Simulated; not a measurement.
# Si3Te6, r2SCAN: a self-consistent calculation at fixed positions

Program: an electronic-structure code (development build), plane waves with its own PAW datasets. The cell is a slab in vacuum. It was generated, and needn't be a real material.

## Input

Lengths are in Å, energies in eV and positions fractional. Keys for the starting density, mixing and convergence are left out.

```yaml
crystal:
  lattice:
    - [6.771059, 0.0, 0.0]
    - [0.00967, 4.380918, 0.0]
    - [0.0, 0.0, 27.24514365]
  atoms:
    - { symbol: Si, position: [0.024244, 0.797422, 0.35294647] }
    - { symbol: Si, position: [0.013329, 0.253899, 0.48779753] }
    - { symbol: Si, position: [0.021354, 0.781223, 0.62465097] }
    - { symbol: Te, position: [0.219711, 0.222466, 0.31198221] }
    - { symbol: Te, position: [0.262041, 0.781736, 0.4578236] }
    - { symbol: Te, position: [0.257064, 0.192869, 0.58028153] }
    - { symbol: Te, position: [0.699799, 0.386859, 0.39210715] }
    - { symbol: Te, position: [0.684975, 0.778564, 0.53597375] }
    - { symbol: Te, position: [0.687197, 0.178136, 0.6880178] }
kpoints:
  mp_grid: { grid: [3, 4, 1], shift: [0.5, 0.5, 0.0] }
magnetization:
  spin_polarized: false
scf:
  occupations: { method: fermi_dirac }
  lower_state_search: "off"
hamiltonian:
  pseudopotentials: { kind: paw }
  xc: r2scan
efield:
  axis: 3
  dipole_correction: true
basis:
  ecutwfc: 500
```

## Result

- Free energy: -43878.7269 eV per cell, -4875.4141 eV per atom (its zero depends on the PAW datasets)
- Energy extrapolated to zero smearing: -43878.5516 eV per cell
- Valence electrons: 108
- k-points at the start of the run: 6
- Spin: not polarised

Electrons near each atom are the smooth valence density's integral over a sphere (radii in Å: Si 1.40, Te 1.40). The spheres may overlap, only waves up to 11 Å⁻¹ are summed, and the values aren't ionic charges.

| Atom | Electrons |
|---|---|
| Si 1 | 2.73 |
| Si 2 | 2.67 |
| Si 3 | 2.62 |
| Te 4 | 13.99 |
| Te 5 | 13.92 |
| Te 6 | 13.93 |
| Te 7 | 13.86 |
| Te 8 | 13.84 |
| Te 9 | 13.81 |

Long-wave Fourier components of the smooth valence density, as its integral over the cell times exp(-iG·r), in electrons:

| h k l | d, Å | Re | Im |
|---|---|---|---|
| 0 0 1 | 27.245 | -78.2 | -3.53 |
| 0 0 2 | 13.623 | 19.5 | 3.53 |
| 0 0 3 | 9.082 | 13.4 | 0.63 |
| 0 0 4 | 6.811 | -5.67 | -6.32 |
| 1 0 0 | 6.771 | -5.54 | -3.56 |
| 1 0 1 | 6.571 | -11.6 | -2.68 |
| 1 0 -1 | 6.571 | 21.0 | 10.3 |
| 1 0 2 | 6.063 | 3.44 | -0.44 |
| 1 0 -2 | 6.063 | -9.67 | -8.55 |
| 0 0 5 | 5.449 | -10.1 | 9.91 |
| 1 0 3 | 5.428 | 19.5 | 8.84 |
| 1 0 -3 | 5.428 | -15.1 | 1.27 |
| 1 0 4 | 4.802 | -22.1 | -9.79 |
| 1 0 -4 | 4.802 | 18.8 | 1.70 |

This state isn't known to be the ground state.
